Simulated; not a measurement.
# Cd8O4Cl4, PBE: a self-consistent calculation at fixed positions

Program: an electronic-structure code (development build), plane waves with its own PAW datasets. The cell is a known structure type with other elements put in, then strained and with its atoms displaced. It was generated, and needn't be a real material.

## Input

Lengths are in Å, energies in eV and positions fractional. Keys for the starting density, mixing and convergence are left out.

```yaml
crystal:
  lattice:
    - [-0.011976, 5.660647, 0.193588]
    - [6.245717, -2.842447, -0.192853]
    - [2.802595, -0.304125, -9.309427]
  atoms:
    - { symbol: Cd, position: [0.484044, 0.483795, 0.03072] }
    - { symbol: Cd, position: [0.009482, 0.522544, 0.489212] }
    - { symbol: Cd, position: [0.60195, 0.993086, 0.74621] }
    - { symbol: Cd, position: [0.447559, 0.028588, 0.259224] }
    - { symbol: Cd, position: [0.114174, 0.90157, 0.890805] }
    - { symbol: Cd, position: [0.255408, 0.105689, 0.599277] }
    - { symbol: Cd, position: [0.855855, 0.084154, 0.114089] }
    - { symbol: Cd, position: [0.734344, 0.881423, 0.396958] }
    - { symbol: O, position: [0.257157, 0.147124, 0.057409] }
    - { symbol: O, position: [0.07005, 0.82012, 0.440372] }
    - { symbol: O, position: [0.748623, 0.856483, 0.937641] }
    - { symbol: O, position: [0.891837, 0.172781, 0.556577] }
    - { symbol: Cl, position: [0.477468, 0.372776, 0.351749] }
    - { symbol: Cl, position: [0.106039, 0.623027, 0.144299] }
    - { symbol: Cl, position: [0.504917, 0.642268, 0.643409] }
    - { symbol: Cl, position: [0.884526, 0.388795, 0.861482] }
kpoints:
  mp_grid: { grid: [4, 3, 2], shift: [0.0, 0.0, 0.5] }
magnetization:
  spin_polarized: false
scf:
  occupations: { method: fermi_dirac }
  lower_state_search: "off"
hamiltonian:
  pseudopotentials: { kind: paw }
  xc: pbe
basis:
  ecutwfc: 420
```

## Result

- Free energy: -72625.3626 eV per cell, -4539.0852 eV per atom (its zero depends on the PAW datasets)
- Energy extrapolated to zero smearing: -72625.3626 eV per cell
- Valence electrons: 212
- k-points at the start of the run: 12
- Spin: not polarised

Electrons near each atom are the smooth valence density's integral over a sphere (radii in Å: Cd 1.40, O 0.95, Cl 1.28). The spheres may overlap, only waves up to 11 Å⁻¹ are summed, and the values aren't ionic charges.

| Atom | Electrons |
|---|---|
| Cd 1 | 18.62 |
| Cd 2 | 19.08 |
| Cd 3 | 18.84 |
| Cd 4 | 18.85 |
| Cd 5 | 18.80 |
| Cd 6 | 18.73 |
| Cd 7 | 18.73 |
| Cd 8 | 18.93 |
| O 9 | 5.58 |
| O 10 | 5.70 |
| O 11 | 5.62 |
| O 12 | 5.56 |
| Cl 13 | 6.22 |
| Cl 14 | 6.19 |
| Cl 15 | 6.21 |
| Cl 16 | 6.17 |

Long-wave Fourier components of the smooth valence density, as its integral over the cell times exp(-iG·r), in electrons:

| h k l | d, Å | Re | Im |
|---|---|---|---|
| 0 0 1 | 9.250 | -3.17 | -5.83 |
| 0 1 0 | 5.947 | 52.2 | 1.44 |
| 0 1 1 | 5.878 | -2.66 | 0.64 |
| 1 0 0 | 5.136 | -2.19 | 4.87 |
| 1 -1 0 | 5.074 | 2.65 | 1.11 |
| 1 -1 -1 | 4.851 | 14.2 | 1.29 |
| 1 0 1 | 4.631 | -1.89 | 6.34 |
| 0 0 2 | 4.625 | 24.7 | -2.40 |
| 0 1 -1 | 4.428 | 3.66 | -7.99 |
| 1 0 -1 | 4.361 | -17.1 | -5.07 |
| 0 1 2 | 4.345 | -75.2 | 5.94 |
| 1 -1 1 | 4.131 | 25.6 | 0.13 |
| 1 -1 -2 | 3.793 | 20.0 | 0.78 |
| 1 0 2 | 3.564 | 22.0 | 1.70 |

This state isn't known to be the ground state.
